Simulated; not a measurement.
# Cl4Nb2S4, PBE: a self-consistent calculation at fixed positions

Program: an electronic-structure code (development build), plane waves with its own PAW datasets. The cell is strained, with displaced atoms. It was generated, and needn't be a real material.

## Input

Lengths are in Å, energies in eV and positions fractional. Keys for the starting density, mixing and convergence are left out.

```yaml
crystal:
  lattice:
    - [6.353535, -0.053984, -0.029159]
    - [3.224452, -5.711258, 0.038658]
    - [2.463048, 0.039281, -6.504498]
  atoms:
    - { symbol: Cl, position: [0.426916, 0.588918, 0.232268] }
    - { symbol: Cl, position: [0.988759, 0.586439, 0.771778] }
    - { symbol: Cl, position: [0.571328, 0.414479, 0.76898] }
    - { symbol: Cl, position: [0.019463, 0.408053, 0.233949] }
    - { symbol: Nb, position: [0.129458, 0.741206, 0.003576] }
    - { symbol: Nb, position: [0.879119, 0.251344, 0.998357] }
    - { symbol: S, position: [0.852332, 0.00292, 0.316457] }
    - { symbol: S, position: [0.144446, 0.005249, 0.673515] }
    - { symbol: S, position: [0.660731, 0.99599, 0.143356] }
    - { symbol: S, position: [0.349241, 0.997469, 0.856048] }
kpoints:
  mp_grid: { grid: [4, 3, 3], shift: [0.5, 0.5, 0.0] }
magnetization:
  spin_polarized: false
scf:
  occupations: { method: fermi_dirac }
  lower_state_search: "off"
hamiltonian:
  pseudopotentials: { kind: paw }
  xc: pbe
basis:
  ecutwfc: 420
```

## Result

- Free energy: -17040.8853 eV per cell, -1704.0885 eV per atom (its zero depends on the PAW datasets)
- Energy extrapolated to zero smearing: -17040.8849 eV per cell
- Valence electrons: 78
- k-points at the start of the run: 18
- Spin: not polarised

Electrons near each atom are the smooth valence density's integral over a sphere (radii in Å: Cl 1.28, Nb 1.40, S 1.32). The spheres may overlap, only waves up to 11 Å⁻¹ are summed, and the values aren't ionic charges.

| Atom | Electrons |
|---|---|
| Cl 1 | 6.20 |
| Cl 2 | 6.20 |
| Cl 3 | 6.20 |
| Cl 4 | 6.19 |
| Nb 5 | 11.26 |
| Nb 6 | 11.27 |
| S 7 | 5.51 |
| S 8 | 5.37 |
| S 9 | 5.52 |
| S 10 | 5.41 |

Long-wave Fourier components of the smooth valence density, as the integral over the cell of the density times exp(-iG·r), in electrons:

| h k l | d, Å | Re | Im |
|---|---|---|---|
| 0 0 1 | 6.492 | 26.6 | -0.28 |
| 0 1 0 | 5.683 | -1.58 | -0.12 |
| 1 1 0 | 5.307 | 15.4 | -0.05 |
| 1 0 0 | 5.210 | 15.7 | -0.52 |
| 1 1 1 | 4.932 | 14.7 | 0.07 |
| 1 0 1 | 4.913 | 14.7 | -0.39 |
| 0 1 -1 | 4.316 | -1.11 | 0.46 |
| 0 1 1 | 4.237 | -0.55 | 0.02 |
| 1 1 -1 | 3.595 | 2.58 | 0.45 |
| 1 0 -1 | 3.542 | 3.30 | 0.14 |
| 1 0 2 | 3.271 | 8.17 | -0.52 |
| 1 1 2 | 3.259 | 8.41 | -0.65 |
| 0 0 2 | 3.246 | -5.50 | -0.09 |
| 1 2 0 | 3.226 | -12.4 | -0.22 |

This state isn't known to be the ground state.
